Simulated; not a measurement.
# SrAg2Sn2, a composed functional: a self-consistent calculation at fixed positions

Program: an electronic-structure code (development build), plane waves with its own PAW datasets. The cell is a known structure type with other elements put in, at an estimated volume. It was generated, and needn't be a real material.

## Input

Lengths are in Å, energies in eV and positions fractional. Keys for the starting density, mixing and convergence are left out.

```yaml
crystal:
  lattice:
    - [0.0, 4.751806, 0.0]
    - [4.751806, 0.0, 0.0]
    - [2.375903, 2.375903, -5.606341]
  atoms:
    - { symbol: Sr, position: [0.0, 0.0, 0.0] }
    - { symbol: Ag, position: [0.75, 0.25, 0.5] }
    - { symbol: Ag, position: [0.25, 0.75, 0.5] }
    - { symbol: Sn, position: [0.376, 0.376, 0.248] }
    - { symbol: Sn, position: [0.624, 0.624, 0.752] }
kpoints:
  mp_grid: { grid: [4, 4, 3], shift: [0.5, 0.5, 0.5] }
magnetization:
  spin_polarized: false
scf:
  occupations: { method: fermi_dirac, width: 0.0354 }
  lower_state_search: "off"
hamiltonian:
  pseudopotentials: { kind: paw }
  xc:
    exchange: { pbe: { weight: 1.0, kappa: 0.728, mu: 0.2317 } }
    correlation: pbe
basis:
  ecutwfc: 420
```

## Result

- Free energy: -30813.1448 eV per cell, -6162.6290 eV per atom (its zero depends on the PAW datasets)
- Energy extrapolated to zero smearing: -30813.1394 eV per cell
- Valence electrons: 76
- k-points at the start of the run: 16
- Spin: not polarised

Electrons near each atom are the smooth valence density's integral over a sphere (radii in Å: Sr 1.40, Ag 1.40, Sn 1.40). The spheres may overlap, only waves up to 11 Å⁻¹ are summed, and the values aren't ionic charges.

| Atom | Electrons |
|---|---|
| Sr 1 | 7.99 |
| Ag 2 | 18.13 |
| Ag 3 | 18.13 |
| Sn 4 | 12.36 |
| Sn 5 | 12.36 |

Long-wave Fourier components of the smooth valence density, as its integral over the cell times exp(-iG·r), in electrons:

| h k l | d, Å | Re | Im |
|---|---|---|---|
| 0 0 1 | 5.606 | -25.6 | 0.00 |
| 0 1 0 | 4.375 | -8.50 | 0.00 |
| 0 1 1 | 4.375 | -8.51 | 0.00 |
| 1 0 0 | 4.375 | -8.50 | 0.00 |
| 1 0 1 | 4.375 | -8.51 | 0.00 |
| 1 1 1 | 3.360 | -4.23 | 0.00 |
| 1 -1 0 | 3.360 | -4.22 | 0.00 |
| 0 1 2 | 2.938 | 15.5 | 0.00 |
| 0 1 -1 | 2.938 | 15.5 | 0.00 |
| 1 0 2 | 2.938 | 15.5 | 0.00 |
| 1 0 -1 | 2.938 | 15.5 | 0.00 |
| 1 1 0 | 2.882 | 29.0 | 0.00 |
| 1 1 2 | 2.882 | 29.1 | 0.00 |
| 1 -1 1 | 2.882 | 29.0 | 0.00 |

This state isn't known to be the ground state.
